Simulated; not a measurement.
# VCo2Ga, a composed functional: a self-consistent calculation at fixed positions

Program: an electronic-structure code (development build), plane waves with its own PAW datasets. The cell is a crystal's, with a point defect. It was generated, and needn't be a real material.

## Input

Lengths are in Å, energies in eV and positions fractional. Keys for the starting density, mixing and convergence are left out.

```yaml
crystal:
  lattice:
    - [0.046468, 2.972428, 2.908017]
    - [2.957324, 0.028275, 2.92621]
    - [2.961356, 2.994653, 0.024243]
  atoms:
    - { symbol: V, position: [0.251844, 0.278601, 0.252673] }
    - { symbol: Co, position: [0.78298, 0.768035, 0.724577] }
    - { symbol: Co, position: [0.519489, 0.486138, 0.477993] }
    - { symbol: Ga, position: [0.993181, 0.024678, 0.012555] }
kpoints:
  mp_grid: { grid: [5, 5, 5], shift: [0.0, 0.0, 0.5] }
magnetization:
  spin_polarized: false
scf:
  occupations: { method: cold, width: 0.03 }
  lower_state_search: "off"
hamiltonian:
  pseudopotentials: { kind: paw }
  xc: { exchange: r2scan, correlation: pbe }
basis:
  ecutwfc: 500
```

## Result

- Free energy: -16967.3409 eV per cell, -4241.8352 eV per atom (its zero depends on the PAW datasets)
- Energy extrapolated to zero smearing: -16967.3412 eV per cell
- Valence electrons: 60
- k-points at the start of the run: 63
- Spin: not polarised

Electrons near each atom are the smooth valence density's integral over a sphere (radii in Å: V 1.40, Co 1.39, Ga 1.40). The spheres may overlap, only waves up to 11 Å⁻¹ are summed, and the values aren't ionic charges.

| Atom | Electrons |
|---|---|
| V 1 | 12.38 |
| Co 2 | 16.89 |
| Co 3 | 16.92 |
| Ga 4 | 12.53 |

Long-wave Fourier components of the smooth valence density, as the integral over the cell of the density times exp(-iG·r), in electrons:

| h k l | d, Å | Re | Im |
|---|---|---|---|
| 1 1 1 | 3.429 | -4.06 | -7.63 |
| 0 0 1 | 3.391 | -5.90 | 1.57 |
| 0 1 0 | 3.386 | -3.88 | 1.75 |
| 1 0 0 | 3.357 | -0.93 | 6.13 |
| 1 0 1 | 2.969 | 0.81 | 0.70 |
| 0 1 1 | 2.936 | 0.43 | 1.74 |
| 1 1 0 | 2.905 | 1.56 | 4.04 |
| 1 1 2 | 2.106 | 32.4 | -0.88 |
| 1 2 1 | 2.080 | 31.3 | -5.45 |
| 2 1 1 | 2.078 | 31.8 | -6.06 |
| 0 1 -1 | 2.074 | 32.2 | -4.66 |
| 1 -1 0 | 2.070 | 32.1 | -0.59 |
| 1 0 -1 | 2.050 | 31.3 | -5.12 |
| 2 1 2 | 1.797 | -1.74 | 1.23 |

This state isn't known to be the ground state. Spin polarisation was switched off, and a magnetic state may lie much lower.
